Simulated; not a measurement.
# CsZr, PBE: a self-consistent calculation at fixed positions

Program: an electronic-structure code (development build), plane waves with its own PAW datasets. The system is an isolated atom, molecule or cluster in a periodic box.

## Input

Lengths are in Å, energies in eV and positions fractional. Keys for the starting density, mixing and convergence are left out.

```yaml
crystal:
  lattice:
    - [13.190955, 0.0, 0.0]
    - [0.0, 9.365511, 0.0]
    - [0.0, 0.0, 15.436564]
  atoms:
    - { symbol: Cs, position: [0.483986, 0.705604, 0.181278] }
    - { symbol: Zr, position: [0.300119, 0.634346, 0.489011] }
kpoints:
  mp_grid: { grid: [1, 1, 1], shift: [0.0, 0.0, 0.0] }
magnetization:
  spin_polarized: false
scf:
  occupations: { method: fermi_dirac }
  lower_state_search: "off"
hamiltonian:
  pseudopotentials: { kind: paw }
  xc: pbe
basis:
  ecutwfc: 420
```

## Result

- Free energy: -9847.6485 eV per cell, -4923.8243 eV per atom (its zero depends on the PAW datasets)
- Energy extrapolated to zero smearing: -9847.3366 eV per cell
- Valence electrons: 21
- k-points at the start of the run: 1
- Spin: not polarised

Electrons near each atom are the smooth valence density's integral over a sphere (radii in Å: Cs 1.40, Zr 1.40). The spheres may overlap, only waves up to 11 Å⁻¹ are summed, and the values aren't ionic charges.

| Atom | Electrons |
|---|---|
| Cs 1 | 6.65 |
| Zr 2 | 9.76 |

Long-wave Fourier components of the smooth valence density, as its integral over the cell times exp(-iG·r), in electrons:

| h k l | d, Å | Re | Im |
|---|---|---|---|
| 0 0 1 | 15.437 | -8.31 | -8.39 |
| 1 0 0 | 13.191 | -11.7 | -11.9 |
| 1 0 1 | 10.028 | -1.25 | 17.5 |
| 1 0 -1 | 10.028 | 1.78 | 3.03 |
| 0 1 0 | 9.366 | -9.41 | 15.5 |
| 0 1 1 | 8.007 | 13.1 | -2.69 |
| 0 1 -1 | 8.007 | -0.70 | -7.37 |
| 0 0 2 | 7.718 | 5.74 | -3.89 |
| 1 1 0 | 7.636 | 12.3 | -2.45 |
| 1 -1 0 | 7.636 | -4.02 | 16.1 |
| 1 1 1 | 6.845 | -13.7 | -9.67 |
| 1 1 -1 | 6.845 | -2.78 | -3.65 |
| 1 -1 1 | 6.845 | 12.4 | -6.65 |
| 1 -1 -1 | 6.845 | -1.17 | -5.21 |

This state isn't known to be the ground state.
